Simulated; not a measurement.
# Pt4Zr4P4, r2SCAN: a self-consistent calculation at fixed positions

Program: an electronic-structure code (development build), plane waves with its own PAW datasets. The cell is a known structure type with other elements put in, at an estimated volume, with no exact symmetry. It was generated, and needn't be a real material.

## Input

Lengths are in Å, energies in eV and positions fractional. Keys for the starting density, mixing and convergence are left out.

```yaml
crystal:
  lattice:
    - [6.68356434, 0.02851767, 0.07891639]
    - [0.01702578, 4.00820598, -0.01029625]
    - [0.09084857, -0.0198523, 7.7682325]
  atoms:
    - { symbol: Pt, position: [0.134944, 0.236293, 0.060301] }
    - { symbol: Pt, position: [0.365197, 0.747651, 0.565971] }
    - { symbol: Pt, position: [0.636144, 0.242539, 0.428794] }
    - { symbol: Pt, position: [0.866915, 0.748725, 0.937428] }
    - { symbol: Zr, position: [0.018732, 0.256163, 0.685265] }
    - { symbol: Zr, position: [0.470168, 0.746315, 0.18928] }
    - { symbol: Zr, position: [0.534502, 0.247572, 0.810584] }
    - { symbol: Zr, position: [0.97568, 0.747853, 0.322417] }
    - { symbol: P, position: [0.251062, 0.257242, 0.373663] }
    - { symbol: P, position: [0.235425, 0.734588, 0.879633] }
    - { symbol: P, position: [0.749611, 0.249651, 0.12864] }
    - { symbol: P, position: [0.747027, 0.751939, 0.619205] }
kpoints:
  mp_grid: { grid: [3, 5, 3], shift: [0.5, 0.5, 0.5] }
magnetization:
  spin_polarized: false
scf:
  occupations: { method: fermi_dirac, width: 0.0338 }
  lower_state_search: "off"
hamiltonian:
  pseudopotentials: { kind: paw }
  xc: r2scan
basis:
  ecutwfc: 500
```

## Result

- Free energy: -69976.5578 eV per cell, -5831.3798 eV per atom (its zero depends on the PAW datasets)
- Energy extrapolated to zero smearing: -69976.5421 eV per cell
- Valence electrons: 140
- k-points at the start of the run: 23
- Spin: not polarised

Electrons near each atom are the smooth valence density's integral over a sphere (radii in Å: Pt 1.40, Zr 1.40, P 1.39). The spheres may overlap, only waves up to 11 Å⁻¹ are summed, and the values aren't ionic charges.

| Atom | Electrons |
|---|---|
| Pt 1 | 17.15 |
| Pt 2 | 17.12 |
| Pt 3 | 17.18 |
| Pt 4 | 17.15 |
| Zr 5 | 9.95 |
| Zr 6 | 9.95 |
| Zr 7 | 9.91 |
| Zr 8 | 9.95 |
| P 9 | 4.78 |
| P 10 | 4.82 |
| P 11 | 4.81 |
| P 12 | 4.80 |

Long-wave Fourier components of the smooth valence density, as its integral over the cell times exp(-iG·r), in electrons:

| h k l | d, Å | Re | Im |
|---|---|---|---|
| 0 0 1 | 7.766 | -0.45 | -0.35 |
| 1 0 0 | 6.682 | 0.72 | 0.63 |
| 1 0 1 | 5.125 | 22.4 | 0.51 |
| 1 0 -1 | 5.007 | 22.6 | -1.30 |
| 0 1 0 | 4.008 | 0.63 | 0.07 |
| 0 0 2 | 3.883 | 15.4 | 1.31 |
| 0 1 -1 | 3.569 | 1.31 | 0.23 |
| 0 1 1 | 3.554 | -0.19 | -1.28 |
| 1 1 0 | 3.450 | 1.12 | 0.30 |
| 1 -1 0 | 3.424 | -1.01 | -0.02 |
| 1 0 2 | 3.392 | -18.7 | -0.28 |
| 2 0 0 | 3.341 | 10.3 | -0.29 |
| 1 0 -2 | 3.324 | 22.6 | -1.54 |
| 1 1 1 | 3.162 | -23.1 | -1.53 |

This state isn't known to be the ground state.
